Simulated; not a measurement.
# NdBi2O4Cl, PBE: a self-consistent calculation at fixed positions

Program: an electronic-structure code (development build), plane waves with its own PAW datasets. The cell is strained, with displaced atoms. It was generated, and needn't be a real material.

## Input

Lengths are in Å, energies in eV and positions fractional. Keys for the starting density, mixing and convergence are left out.

```yaml
crystal:
  lattice:
    - [4.00152, -0.052232, -0.026031]
    - [-0.052232, 3.783891, 0.069871]
    - [-0.059869, 0.1607, 8.759612]
  atoms:
    - { symbol: Nd, position: [0.979351, 0.007448, 0.002272] }
    - { symbol: Bi, position: [0.473376, 0.487357, 0.719847] }
    - { symbol: Bi, position: [0.493156, 0.493923, 0.293735] }
    - { symbol: O, position: [0.52214, 0.002755, 0.834687] }
    - { symbol: O, position: [0.960694, 0.491646, 0.842242] }
    - { symbol: O, position: [0.502182, 0.007196, 0.164219] }
    - { symbol: O, position: [0.00065, 0.517734, 0.164631] }
    - { symbol: Cl, position: [0.013413, 0.985385, 0.502608] }
kpoints:
  mp_grid: { grid: [5, 5, 2], shift: [0.0, 0.0, 0.0] }
magnetization:
  spin_polarized: false
scf:
  occupations: { method: fermi_dirac }
  lower_state_search: "off"
hamiltonian:
  pseudopotentials: { kind: paw }
  xc: pbe
basis:
  ecutwfc: 420
```

## Result

- Free energy: -35476.8721 eV per cell, -4434.6090 eV per atom (its zero depends on the PAW datasets)
- Energy extrapolated to zero smearing: -35476.5726 eV per cell
- Valence electrons: 75
- k-points at the start of the run: 26
- Spin: not polarised

Electrons near each atom are the smooth valence density's integral over a sphere (radii in Å: Nd 1.40, Bi 1.40, O 0.95, Cl 1.28). The spheres may overlap, only waves up to 11 Å⁻¹ are summed, and the values aren't ionic charges.

| Atom | Electrons |
|---|---|
| Nd 1 | 11.65 |
| Bi 2 | 12.83 |
| Bi 3 | 12.72 |
| O 4 | 5.74 |
| O 5 | 5.71 |
| O 6 | 5.70 |
| O 7 | 5.68 |
| Cl 8 | 6.20 |

Long-wave Fourier components of the smooth valence density, as its integral over the cell times exp(-iG·r), in electrons:

| h k l | d, Å | Re | Im |
|---|---|---|---|
| 0 0 1 | 8.755 | 11.9 | 0.08 |
| 0 0 2 | 4.377 | -14.1 | 1.31 |
| 1 0 0 | 4.000 | -6.32 | 0.67 |
| 0 1 0 | 3.781 | -6.11 | -1.10 |
| 1 0 -1 | 3.656 | 8.58 | 3.24 |
| 1 0 1 | 3.621 | 7.70 | 2.54 |
| 0 1 1 | 3.518 | 8.61 | -0.65 |
| 0 1 -1 | 3.426 | 6.64 | -0.45 |
| 1 0 -2 | 2.972 | 25.8 | 2.65 |
| 1 0 2 | 2.934 | 21.8 | -0.14 |
| 0 0 3 | 2.918 | -5.04 | -0.88 |
| 0 1 2 | 2.914 | 23.3 | -0.86 |
| 0 1 -2 | 2.811 | 21.3 | 2.34 |
| 1 -1 0 | 2.785 | 6.31 | 0.28 |

This state isn't known to be the ground state.
